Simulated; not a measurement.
# O2H2F4, revPBE: a self-consistent calculation at fixed positions

Program: an electronic-structure code (development build), plane waves with its own PAW datasets. The cell is a known structure type with other elements put in, then strained and with its atoms displaced. It was generated, and needn't be a real material.

## Input

Lengths are in Å, energies in eV and positions fractional. Keys for the starting density, mixing and convergence are left out.

```yaml
crystal:
  lattice:
    - [-2.226129, 2.372499, 2.756966]
    - [2.196018, -2.270903, 2.647306]
    - [2.209442, 2.254216, -2.672376]
  atoms:
    - { symbol: O, position: [0.991897, 0.987564, 0.005099] }
    - { symbol: O, position: [0.513954, 0.52146, 0.023014] }
    - { symbol: H, position: [0.504568, 0.99717, 0.53593] }
    - { symbol: H, position: [0.980052, 0.499787, 0.481788] }
    - { symbol: F, position: [0.625269, 0.130068, 0.777478] }
    - { symbol: F, position: [0.14999, 0.357308, 0.496825] }
    - { symbol: F, position: [0.379762, 0.876444, 0.24393] }
    - { symbol: F, position: [0.839916, 0.641018, 0.489897] }
kpoints:
  mp_grid: { grid: [5, 5, 6], shift: [0.0, 0.5, 0.0] }
magnetization:
  spin_polarized: false
scf:
  occupations: { method: fermi_dirac, width: 0.0406 }
  lower_state_search: "off"
hamiltonian:
  pseudopotentials: { kind: paw }
  xc: revpbe
basis:
  ecutwfc: 420
```

## Result

- Free energy: -4382.7047 eV per cell, -547.8381 eV per atom (its zero depends on the PAW datasets)
- Energy extrapolated to zero smearing: -4382.6952 eV per cell
- Valence electrons: 42
- k-points at the start of the run: 76
- Spin: not polarised

Electrons near each atom are the smooth valence density's integral over a sphere (radii in Å: O 0.95, H 0.66, F 0.96). The spheres may overlap, only waves up to 11 Å⁻¹ are summed, and the values aren't ionic charges.

| Atom | Electrons |
|---|---|
| O 1 | 5.33 |
| O 2 | 5.34 |
| H 3 | 2.64 |
| H 4 | 1.78 |
| F 5 | 7.07 |
| F 6 | 6.84 |
| F 7 | 6.93 |
| F 8 | 6.94 |

Long-wave Fourier components of the smooth valence density, as its integral over the cell times exp(-iG·r), in electrons:

| h k l | d, Å | Re | Im |
|---|---|---|---|
| 1 0 0 | 3.579 | -1.80 | 1.06 |
| 0 1 -1 | 3.450 | -0.32 | -0.34 |
| 1 0 -1 | 3.432 | 0.47 | 0.68 |
| 0 1 0 | 3.395 | 0.90 | 0.72 |
| 1 -1 0 | 3.201 | -0.08 | 0.10 |
| 0 0 1 | 3.178 | -2.03 | -1.19 |
| 1 1 -1 | 2.701 | 28.4 | 0.68 |
| 1 -1 1 | 2.312 | 4.25 | -0.71 |
| 1 -1 -1 | 2.203 | 3.97 | 0.67 |
| 2 0 -1 | 2.099 | -0.28 | -0.06 |
| 1 1 0 | 2.076 | -3.19 | -0.51 |
| 1 1 -2 | 2.041 | -1.41 | 1.10 |
| 0 2 -1 | 2.031 | -1.36 | -0.15 |
| 2 -1 0 | 1.944 | 13.1 | 0.41 |

This state isn't known to be the ground state.
